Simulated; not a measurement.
# LuScS2, PBE: a self-consistent calculation at fixed positions

Program: an electronic-structure code (development build), plane waves with its own PAW datasets. The cell is a known structure type with other elements put in, then strained and with its atoms displaced. It was generated, and needn't be a real material.

## Input

Lengths are in Å, energies in eV and positions fractional. Keys for the starting density, mixing and convergence are left out.

```yaml
crystal:
  lattice:
    - [3.656906, 0.006723, 0.025644]
    - [-1.822631, 3.226953, 0.017116]
    - [-1.779171, 1.137229, 6.207663]
  atoms:
    - { symbol: Lu, position: [0.480377, 0.503319, 0.502571] }
    - { symbol: Sc, position: [0.017953, 0.992379, 0.000292] }
    - { symbol: S, position: [0.266594, 0.790691, 0.695584] }
    - { symbol: S, position: [0.797847, 0.271493, 0.305519] }
kpoints:
  mp_grid: { grid: [6, 6, 3], shift: [0.0, 0.5, 0.0] }
magnetization:
  spin_polarized: false
scf:
  occupations: { method: fermi_dirac, width: 0.0173 }
  lower_state_search: "off"
hamiltonian:
  pseudopotentials: { kind: paw }
  xc: pbe
basis:
  ecutwfc: 420
```

## Result

- Free energy: -18677.7124 eV per cell, -4669.4281 eV per atom (its zero depends on the PAW datasets)
- Energy extrapolated to zero smearing: -18677.7117 eV per cell
- Valence electrons: 48
- k-points at the start of the run: 54
- Spin: not polarised

Electrons near each atom are the smooth valence density's integral over a sphere (radii in Å: Lu 1.40, Sc 1.40, S 1.32). The spheres may overlap, only waves up to 11 Å⁻¹ are summed, and the values aren't ionic charges.

| Atom | Electrons |
|---|---|
| Lu 1 | 23.54 |
| Sc 2 | 9.44 |
| S 3 | 5.70 |
| S 4 | 5.69 |

Long-wave Fourier components of the smooth valence density, as its integral over the cell times exp(-iG·r), in electrons:

| h k l | d, Å | Re | Im |
|---|---|---|---|
| 0 0 1 | 6.209 | -16.5 | 0.36 |
| 0 1 0 | 3.172 | -10.9 | 0.62 |
| 1 0 0 | 3.153 | -10.5 | -3.05 |
| 1 -1 -1 | 3.131 | -9.93 | -3.89 |
| 0 0 2 | 3.105 | 19.8 | -0.56 |
| 0 1 1 | 3.070 | 18.7 | 0.75 |
| 1 -1 0 | 3.010 | 18.0 | 1.51 |
| 1 0 -1 | 2.995 | 18.2 | 2.77 |
| 1 0 1 | 2.658 | 25.2 | 0.29 |
| 0 1 -1 | 2.630 | 25.1 | -0.51 |
| 1 -1 -2 | 2.621 | 24.5 | 1.90 |
| 0 1 2 | 2.464 | -7.73 | 0.60 |
| 1 -1 1 | 2.421 | -8.02 | -2.78 |
| 1 0 -2 | 2.395 | -7.69 | -3.23 |

This state isn't known to be the ground state.
